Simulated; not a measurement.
# Ca2Bi4, r2SCAN: a self-consistent calculation at fixed positions

Program: an electronic-structure code (development build), plane waves with its own PAW datasets. The cell is strained, with displaced atoms. It was generated, and needn't be a real material.

## Input

Lengths are in Å, energies in eV and positions fractional. Keys for the starting density, mixing and convergence are left out.

```yaml
crystal:
  lattice:
    - [4.583674, -0.007491, 0.014148]
    - [2.305447, -8.343669, 0.029599]
    - [-0.013894, 0.012174, -4.538869]
  atoms:
    - { symbol: Ca, position: [0.116656, 0.810165, 0.742381] }
    - { symbol: Ca, position: [0.905686, 0.181641, 0.241141] }
    - { symbol: Bi, position: [0.38987, 0.140944, 0.751595] }
    - { symbol: Bi, position: [0.557704, 0.868694, 0.248935] }
    - { symbol: Bi, position: [0.730344, 0.509632, 0.759943] }
    - { symbol: Bi, position: [0.244695, 0.480023, 0.283858] }
kpoints:
  mp_grid: { grid: [4, 2, 4], shift: [0.5, 0.0, 0.5] }
magnetization:
  spin_polarized: false
scf:
  occupations: { method: cold, width: 0.1995 }
  lower_state_search: "off"
hamiltonian:
  pseudopotentials: { kind: paw }
  xc: r2scan
basis:
  ecutwfc: 500
```

## Result

- Free energy: -53290.8922 eV per cell, -8881.8154 eV per atom (its zero depends on the PAW datasets)
- Energy extrapolated to zero smearing: -53290.8930 eV per cell
- Valence electrons: 80
- k-points at the start of the run: 16
- Spin: not polarised

Electrons near each atom are the smooth valence density's integral over a sphere (radii in Å: Ca 1.40, Bi 1.40). The spheres may overlap, only waves up to 11 Å⁻¹ are summed, and the values aren't ionic charges.

| Atom | Electrons |
|---|---|
| Ca 1 | 8.43 |
| Ca 2 | 8.45 |
| Bi 3 | 12.94 |
| Bi 4 | 12.94 |
| Bi 5 | 12.87 |
| Bi 6 | 12.87 |

Long-wave Fourier components of the smooth valence density, as its integral over the cell times exp(-iG·r), in electrons:

| h k l | d, Å | Re | Im |
|---|---|---|---|
| 0 1 0 | 8.340 | -2.15 | -1.24 |
| 0 0 1 | 4.539 | -1.40 | 0.21 |
| 1 1 0 | 4.423 | -8.79 | -3.48 |
| 1 0 0 | 4.416 | -8.17 | -3.96 |
| 0 2 0 | 4.170 | 7.86 | 1.01 |
| 0 1 -1 | 3.996 | 0.59 | 0.68 |
| 0 1 1 | 3.978 | 2.69 | -1.45 |
| 1 2 0 | 3.542 | -5.66 | -0.35 |
| 1 -1 0 | 3.531 | -4.09 | -0.22 |
| 1 1 -1 | 3.179 | -5.36 | -3.95 |
| 1 0 -1 | 3.172 | 0.93 | 3.08 |
| 1 0 1 | 3.158 | -1.27 | 2.18 |
| 1 1 1 | 3.156 | 5.74 | -1.21 |
| 0 2 -1 | 3.079 | -12.1 | 0.12 |

This state isn't known to be the ground state.
